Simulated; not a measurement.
# Te8Ni12, r2SCAN: a self-consistent calculation at fixed positions

Program: an electronic-structure code (development build), plane waves with its own PAW datasets. The cell is a crystal's, with a point defect. It was generated, and needn't be a real material.

## Input

Lengths are in Å, energies in eV and positions fractional. Keys for the starting density, mixing and convergence are left out.

```yaml
crystal:
  lattice:
    - [7.48299, -0.060499, -0.035077]
    - [-0.060889, 7.632235, -0.083361]
    - [-0.150573, -0.065894, 6.055668]
  atoms:
    - { symbol: Te, position: [0.621747, 0.118579, 0.706141] }
    - { symbol: Te, position: [0.625635, 0.628485, 0.707979] }
    - { symbol: Ni, position: [0.378709, 0.368158, 0.281201] }
    - { symbol: Te, position: [0.367397, 0.88284, 0.281858] }
    - { symbol: Ni, position: [0.636243, 0.127923, 0.302845] }
    - { symbol: Ni, position: [0.629755, 0.62513, 0.294523] }
    - { symbol: Ni, position: [0.359494, 0.36655, 0.696002] }
    - { symbol: Te, position: [0.369619, 0.875545, 0.712332] }
    - { symbol: Te, position: [0.12261, 0.128493, 0.71626] }
    - { symbol: Te, position: [0.118368, 0.629258, 0.725714] }
    - { symbol: Te, position: [0.882015, 0.371854, 0.29242] }
    - { symbol: Te, position: [0.88831, 0.880307, 0.290516] }
    - { symbol: Ni, position: [0.879519, 0.122163, 0.003671] }
    - { symbol: Ni, position: [0.872863, 0.619045, 0.986794] }
    - { symbol: Ni, position: [0.12892, 0.374116, 0.009528] }
    - { symbol: Ni, position: [0.138226, 0.878006, 0.993983] }
    - { symbol: Ni, position: [0.373477, 0.123025, 0.007525] }
    - { symbol: Ni, position: [0.372737, 0.627121, 0.007203] }
    - { symbol: Ni, position: [0.629378, 0.370146, 0.995287] }
    - { symbol: Ni, position: [0.62384, 0.888725, 0.006482] }
kpoints:
  mp_grid: { grid: [3, 3, 3], shift: [0.5, 0.5, 0.5] }
magnetization:
  spin_polarized: false
scf:
  occupations: { method: fermi_dirac, width: 0.0827 }
  lower_state_search: "off"
hamiltonian:
  pseudopotentials: { kind: paw }
  xc: r2scan
basis:
  ecutwfc: 500
```

## Result

- Free energy: -126096.5870 eV per cell, -6304.8294 eV per atom (its zero depends on the PAW datasets)
- Energy extrapolated to zero smearing: -126096.3768 eV per cell
- Valence electrons: 344
- k-points at the start of the run: 14
- Spin: not polarised

Electrons near each atom are the smooth valence density's integral over a sphere (radii in Å: Te 1.40, Ni 1.38). The spheres may overlap, only waves up to 11 Å⁻¹ are summed, and the values aren't ionic charges.

| Atom | Electrons |
|---|---|
| Te 1 | 14.37 |
| Te 2 | 14.31 |
| Ni 3 | 17.42 |
| Te 4 | 14.41 |
| Ni 5 | 17.81 |
| Ni 6 | 17.67 |
| Ni 7 | 17.65 |
| Te 8 | 14.68 |
| Te 9 | 14.36 |
| Te 10 | 14.36 |
| Te 11 | 14.23 |
| Te 12 | 14.20 |
| Ni 13 | 17.83 |
| Ni 14 | 17.80 |
| Ni 15 | 17.75 |
| Ni 16 | 18.14 |
| Ni 17 | 18.03 |
| Ni 18 | 17.92 |
| Ni 19 | 17.77 |
| Ni 20 | 18.01 |

Long-wave Fourier components of the smooth valence density, as the integral over the cell of the density times exp(-iG·r), in electrons:

| h k l | d, Å | Re | Im |
|---|---|---|---|
| 0 1 0 | 7.630 | 0.61 | -7.30 |
| 1 0 0 | 7.479 | -44.2 | -2.85 |
| 0 0 1 | 6.054 | 89.2 | -6.93 |
| 1 -1 0 | 5.386 | 3.37 | -1.53 |
| 1 1 0 | 5.297 | -1.65 | 4.84 |
| 0 1 -1 | 4.794 | 5.42 | 2.84 |
| 1 0 -1 | 4.776 | -25.6 | -10.4 |
| 0 1 1 | 4.692 | -1.15 | 1.60 |
| 1 0 1 | 4.638 | 48.5 | 2.18 |
| 1 1 -1 | 4.061 | 0.18 | -0.68 |
| 1 -1 -1 | 4.036 | -7.97 | 0.90 |
| 1 -1 1 | 4.012 | -3.44 | -0.89 |
| 1 1 1 | 3.916 | 0.93 | -7.95 |
| 0 2 0 | 3.815 | 1.04 | -0.41 |

This state isn't known to be the ground state. Spin polarisation was switched off, and a magnetic state may lie much lower.
